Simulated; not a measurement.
# F6KRb2Bi, PBE: a self-consistent calculation at fixed positions

Program: an electronic-structure code (development build), plane waves with its own PAW datasets. The cell is strained, with displaced atoms. It was generated, and needn't be a real material.

## Input

Lengths are in Å, energies in eV and positions fractional. Keys for the starting density, mixing and convergence are left out.

```yaml
crystal:
  lattice:
    - [0.014353, 4.63279, 4.625933]
    - [4.661694, -0.006979, 4.647266]
    - [4.669355, 4.661784, -0.014641]
  atoms:
    - { symbol: F, position: [0.776758, 0.232875, 0.240299] }
    - { symbol: F, position: [0.233565, 0.792247, 0.223795] }
    - { symbol: F, position: [0.22364, 0.770593, 0.770812] }
    - { symbol: F, position: [0.746999, 0.241639, 0.759283] }
    - { symbol: F, position: [0.248966, 0.213155, 0.785052] }
    - { symbol: F, position: [0.753873, 0.76206, 0.239792] }
    - { symbol: K, position: [0.515005, 0.49209, 0.493395] }
    - { symbol: Rb, position: [0.250503, 0.249999, 0.235163] }
    - { symbol: Rb, position: [0.748036, 0.739749, 0.745657] }
    - { symbol: Bi, position: [0.995029, 0.984934, 0.002866] }
kpoints:
  mp_grid: { grid: [4, 4, 4], shift: [0.5, 0.0, 0.0] }
magnetization:
  spin_polarized: false
scf:
  occupations: { method: fermi_dirac }
  lower_state_search: "off"
hamiltonian:
  pseudopotentials: { kind: paw }
  xc: pbe
basis:
  ecutwfc: 420
```

## Result

- Free energy: -25328.2107 eV per cell, -2532.8211 eV per atom (its zero depends on the PAW datasets)
- Energy extrapolated to zero smearing: -25328.2107 eV per cell
- Valence electrons: 84
- k-points at the start of the run: 32
- Spin: not polarised

Electrons near each atom are the smooth valence density's integral over a sphere (radii in Å: F 0.96, K 1.40, Rb 1.40, Bi 1.40). The spheres may overlap, only waves up to 11 Å⁻¹ are summed, and the values aren't ionic charges.

| Atom | Electrons |
|---|---|
| F 1 | 6.70 |
| F 2 | 6.71 |
| F 3 | 6.73 |
| F 4 | 6.70 |
| F 5 | 6.69 |
| F 6 | 6.72 |
| K 7 | 7.99 |
| Rb 8 | 7.43 |
| Rb 9 | 7.43 |
| Bi 10 | 12.85 |

Long-wave Fourier components of the smooth valence density, as its integral over the cell times exp(-iG·r), in electrons:

| h k l | d, Å | Re | Im |
|---|---|---|---|
| 0 0 1 | 5.390 | 9.49 | -0.58 |
| 0 1 0 | 5.378 | 9.64 | 0.52 |
| 1 1 1 | 5.368 | 5.30 | 1.20 |
| 1 0 0 | 5.346 | 7.26 | 1.12 |
| 0 1 1 | 4.658 | 18.6 | 0.16 |
| 1 0 1 | 4.651 | 18.3 | -4.06 |
| 1 1 0 | 4.644 | 18.3 | -1.03 |
| 1 1 2 | 3.299 | 11.8 | 1.69 |
| 0 1 -1 | 3.299 | 12.9 | 1.05 |
| 1 2 1 | 3.291 | 11.7 | 1.91 |
| 1 0 -1 | 3.286 | 12.2 | -1.89 |
| 1 -1 0 | 3.283 | 12.4 | -4.54 |
| 2 1 1 | 3.273 | 11.5 | 0.49 |
| 1 0 2 | 2.814 | 2.43 | -1.00 |

This state isn't known to be the ground state.
